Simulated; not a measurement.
# Si2S2Hf2, a composed functional: a self-consistent calculation at fixed positions

Program: an electronic-structure code (development build), plane waves with its own PAW datasets. The cell is strained, with displaced atoms. It was generated, and needn't be a real material.

## Input

Lengths are in Å, energies in eV and positions fractional. Keys for the starting density, mixing and convergence are left out.

```yaml
crystal:
  lattice:
    - [3.613369, 0.021343, -0.006704]
    - [0.021343, 3.451532, 0.021421]
    - [-0.015236, 0.048684, 8.106887]
  atoms:
    - { symbol: Si, position: [0.005902, 0.013728, 0.007215] }
    - { symbol: Si, position: [0.468736, 0.465853, 0.009434] }
    - { symbol: S, position: [0.040112, 0.454411, 0.597029] }
    - { symbol: S, position: [0.473036, 0.059184, 0.418421] }
    - { symbol: Hf, position: [0.056599, 0.511234, 0.297767] }
    - { symbol: Hf, position: [0.521336, 0.898549, 0.720639] }
kpoints:
  mp_grid: { grid: [3, 4, 1], shift: [0, 0, 0] }
magnetization:
  spin_polarized: false
scf:
  occupations: { method: fermi_dirac, width: 0.0835 }
hamiltonian:
  pseudopotentials: { kind: paw }
  xc:
    exchange: pbe
    correlation: pbe
    exx: { coeff: 0.213, omega: 0.333 }
basis:
  ecutwfc: 420
```

## Result

The hybrid ran on the mesh above. Its free energy and density were then corrected to a 5×5×3 mesh, by adding the change that a PBE run showed between the two meshes.

- Free energy: -34525.3341 eV per cell, -5754.2224 eV per atom (its zero depends on the PAW datasets)
- Valence electrons: 72
- k-points at the start of the run: 7
- Spin: not polarised

Electrons near each atom are the smooth valence density's integral over a sphere (radii in Å: Si 1.40, S 1.32, Hf 1.40). The spheres may overlap, only waves up to 11 Å⁻¹ are summed, and the values aren't ionic charges.

| Atom | Electrons |
|---|---|
| Si 1 | 3.57 |
| Si 2 | 3.60 |
| S 3 | 5.67 |
| S 4 | 5.69 |
| Hf 5 | 24.10 |
| Hf 6 | 23.98 |

Long-wave Fourier components of the smooth valence density, as the integral over the cell of the density times exp(-iG·r), in electrons:

| h k l | d, Å | Re | Im |
|---|---|---|---|
| 0 0 1 | 8.106 | -13.9 | 0.75 |
| 0 0 2 | 4.053 | -28.5 | 3.43 |
| 1 0 0 | 3.613 | -1.08 | -6.05 |
| 0 1 0 | 3.451 | -3.76 | 10.0 |
| 1 0 -1 | 3.305 | 6.89 | 33.4 |
| 1 0 1 | 3.296 | -9.94 | -29.0 |
| 0 1 1 | 3.189 | -6.82 | 27.3 |
| 0 1 -1 | 3.161 | 12.0 | -29.5 |
| 1 0 -2 | 2.702 | -1.66 | -8.44 |
| 0 0 3 | 2.702 | 22.9 | -3.97 |
| 1 0 2 | 2.692 | 5.81 | 12.5 |
| 0 1 2 | 2.644 | 4.40 | -20.6 |
| 0 1 -2 | 2.612 | -1.37 | -0.44 |
| 1 1 0 | 2.511 | -29.7 | -0.56 |

This state isn't known to be the ground state.
